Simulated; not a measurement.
# NdAg, PBE: a self-consistent calculation at fixed positions

Program: an electronic-structure code (development build), plane waves with its own PAW datasets. The cell is a known structure type with other elements put in, then strained and with its atoms displaced. It was generated, and needn't be a real material.

## Input

Lengths are in Å, energies in eV and positions fractional. Keys for the starting density, mixing and convergence are left out.

```yaml
crystal:
  lattice:
    - [3.561442, -0.103611, 0.005539]
    - [-0.103611, 3.744821, 0.140781]
    - [0.005539, 0.140781, 3.609221]
  atoms:
    - { symbol: Nd, position: [0.92638, 0.993598, 0.032751] }
    - { symbol: Ag, position: [0.484907, 0.508378, 0.476959] }
kpoints:
  mp_grid: { grid: [5, 5, 5], shift: [0.5, 0.5, 0.5] }
magnetization:
  spin_polarized: false
scf:
  occupations: { method: fermi_dirac }
  lower_state_search: "off"
hamiltonian:
  pseudopotentials: { kind: paw }
  xc: pbe
basis:
  ecutwfc: 420
```

## Result

- Free energy: -14920.1260 eV per cell, -7460.0630 eV per atom (its zero depends on the PAW datasets)
- Energy extrapolated to zero smearing: -14919.8222 eV per cell
- Valence electrons: 33
- k-points at the start of the run: 63
- Spin: not polarised

Electrons near each atom are the smooth valence density's integral over a sphere (radii in Å: Nd 1.40, Ag 1.40). The spheres may overlap, only waves up to 11 Å⁻¹ are summed, and the values aren't ionic charges.

| Atom | Electrons |
|---|---|
| Nd 1 | 11.59 |
| Ag 2 | 18.18 |

Long-wave Fourier components of the smooth valence density, as its integral over the cell times exp(-iG·r), in electrons:

| h k l | d, Å | Re | Im |
|---|---|---|---|
| 0 1 0 | 3.732 | -6.18 | 1.10 |
| 0 0 1 | 3.601 | -6.23 | -3.70 |
| 1 0 0 | 3.557 | -6.98 | 2.20 |
| 0 1 1 | 2.697 | 17.1 | 0.13 |
| 1 -1 0 | 2.651 | 16.3 | 3.93 |
| 1 0 1 | 2.539 | 15.6 | 3.91 |
| 1 0 -1 | 2.523 | 14.9 | 2.60 |
| 1 1 0 | 2.505 | 15.2 | 2.87 |
| 0 1 -1 | 2.498 | 15.4 | -0.90 |
| 1 -1 -1 | 2.188 | -6.03 | 2.35 |
| 1 1 1 | 2.112 | -5.17 | -0.55 |
| 1 -1 1 | 2.086 | -4.83 | -1.75 |
| 1 1 -1 | 2.004 | -5.74 | 2.99 |
| 0 2 0 | 1.866 | 10.0 | -0.59 |

This state isn't known to be the ground state.
